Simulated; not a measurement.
# Sb3Ca6Cu, LDA: a self-consistent calculation at fixed positions

Program: an electronic-structure code (development build), plane waves with its own PAW datasets. The system is an isolated atom, molecule or cluster in a periodic box.

## Input

Lengths are in Å, energies in eV and positions fractional. Keys for the starting density, mixing and convergence are left out.

```yaml
crystal:
  lattice:
    - [16.714414, 0.0, 0.0]
    - [0.0, 16.714414, 0.0]
    - [0.0, 0.0, 16.714414]
  atoms:
    - { symbol: Sb, position: [0.370706314, 0.425337308, 0.5] }
    - { symbol: Ca, position: [0.500012929, 0.350697011, 0.381686547] }
    - { symbol: Ca, position: [0.500012929, 0.350697011, 0.618313453] }
    - { symbol: Sb, position: [0.629293686, 0.425337308, 0.5] }
    - { symbol: Cu, position: [0.5, 0.5, 0.5], spin: 1 }
    - { symbol: Ca, position: [0.370719244, 0.574640297, 0.381686547] }
    - { symbol: Ca, position: [0.370719244, 0.574640297, 0.618313453] }
    - { symbol: Sb, position: [0.5, 0.649280595, 0.5] }
    - { symbol: Ca, position: [0.629306615, 0.574640297, 0.381686547] }
    - { symbol: Ca, position: [0.629306615, 0.574640297, 0.618313453] }
kpoints:
  mp_grid: { grid: [1, 1, 1], shift: [0.0, 0.0, 0.0] }
magnetization:
  spin_polarized: true
scf:
  occupations: { method: fermi_dirac }
hamiltonian:
  pseudopotentials: { kind: paw }
  xc: lda
basis:
  ecutwfc: 420
```

## Result

- Free energy: -36195.2268 eV per cell, -3619.5227 eV per atom (its zero depends on the PAW datasets)
- Energy extrapolated to zero smearing: -36195.0155 eV per cell
- Valence electrons: 124
- k-points at the start of the run: 1
- Spin: collinear, with every site's spin moment under 0.01 μB

Electrons near each atom are the smooth valence density's integral over a sphere (radii in Å: Sb 1.40, Ca 1.40, Cu 1.40). The spheres may overlap, only waves up to 11 Å⁻¹ are summed, and the values aren't ionic charges.

| Atom | Electrons |
|---|---|
| Sb 1 | 13.21 |
| Ca 2 | 8.35 |
| Ca 3 | 8.35 |
| Sb 4 | 13.21 |
| Cu 5 | 18.77 |
| Ca 6 | 8.35 |
| Ca 7 | 8.35 |
| Sb 8 | 13.21 |
| Ca 9 | 8.35 |
| Ca 10 | 8.35 |

Long-wave Fourier components of the smooth valence density, as its integral over the cell times exp(-iG·r), in electrons:

| h k l | d, Å | Re | Im |
|---|---|---|---|
| 0 0 1 | 16.714 | -106 | 0.00 |
| 0 1 0 | 16.714 | -100 | 0.32 |
| 1 0 0 | 16.714 | -100 | 0.00 |
| 0 1 1 | 11.819 | 86.1 | 0.15 |
| 0 1 -1 | 11.819 | 86.1 | 0.15 |
| 1 0 1 | 11.819 | 86.1 | 0.00 |
| 1 0 -1 | 11.819 | 86.1 | 0.00 |
| 1 1 0 | 11.819 | 79.4 | 0.54 |
| 1 -1 0 | 11.819 | 79.4 | -0.55 |
| 1 1 1 | 9.650 | -69.0 | 0.30 |
| 1 1 -1 | 9.650 | -69.0 | 0.30 |
| 1 -1 1 | 9.650 | -69.0 | -0.29 |
| 1 -1 -1 | 9.650 | -69.0 | -0.29 |
| 0 0 2 | 8.357 | 65.6 | 0.00 |

This state isn't known to be the ground state.
